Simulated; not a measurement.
# FeI2, a composed functional: a self-consistent calculation at fixed positions

Program: an electronic-structure code (development build), plane waves with its own PAW datasets. The cell is a known structure type with other elements put in, at an estimated volume. It was generated, and needn't be a real material.

## Input

Lengths are in Å, energies in eV and positions fractional. Keys for the starting density, mixing and convergence are left out.

```yaml
crystal:
  lattice:
    - [4.148948, 0.0, 0.0]
    - [-2.074474, 3.5931, 0.0]
    - [0.0, 0.0, 6.844655]
  atoms:
    - { symbol: Fe, position: [0.0, 0.0, 0.0] }
    - { symbol: I, position: [0.33333, 0.66667, 0.25] }
    - { symbol: I, position: [0.66667, 0.33333, 0.75] }
kpoints:
  mp_grid: { grid: [3, 3, 2], shift: [0, 0, 0] }
magnetization:
  spin_polarized: false
scf:
  occupations: { method: fermi_dirac }
hamiltonian:
  pseudopotentials: { kind: paw }
  xc: { preset: r2scan0, exx: 0.147 }
basis:
  ecutwfc: 500
```

## Result

The hybrid ran on the mesh above. Its free energy and density were then corrected to a 5×5×3 mesh, by adding the change that an r2SCAN run showed between the two meshes.

- Free energy: -19539.8866 eV per cell, -6513.2955 eV per atom (its zero depends on the PAW datasets)
- Valence electrons: 50
- k-points at the start of the run: 6
- Spin: not polarised

Electrons near each atom are the smooth valence density's integral over a sphere (radii in Å: Fe 1.40, I 1.40). The spheres may overlap, only waves up to 11 Å⁻¹ are summed, and the values aren't ionic charges.

| Atom | Electrons |
|---|---|
| Fe 1 | 14.90 |
| I 2 | 15.05 |
| I 3 | 15.05 |

Long-wave Fourier components of the smooth valence density, as its integral over the cell times exp(-iG·r), in electrons:

| h k l | d, Å | Re | Im |
|---|---|---|---|
| 0 0 1 | 6.845 | 14.7 | 0.00 |
| 0 1 0 | 3.593 | 0.79 | 0.00 |
| 1 0 0 | 3.593 | 0.79 | 0.00 |
| 1 -1 0 | 3.593 | 0.79 | 0.00 |
| 0 0 2 | 3.422 | -10.3 | 0.00 |
| 0 1 1 | 3.181 | 30.0 | 0.00 |
| 0 1 -1 | 3.181 | -6.69 | 0.00 |
| 1 0 1 | 3.181 | -6.69 | 0.00 |
| 1 0 -1 | 3.181 | 30.0 | 0.00 |
| 1 -1 1 | 3.181 | 30.0 | 0.00 |
| 1 -1 -1 | 3.181 | -6.69 | 0.00 |
| 0 1 2 | 2.478 | 18.4 | 0.00 |
| 0 1 -2 | 2.478 | 18.4 | 0.00 |
| 1 0 2 | 2.478 | 18.4 | 0.00 |

This state isn't known to be the ground state.
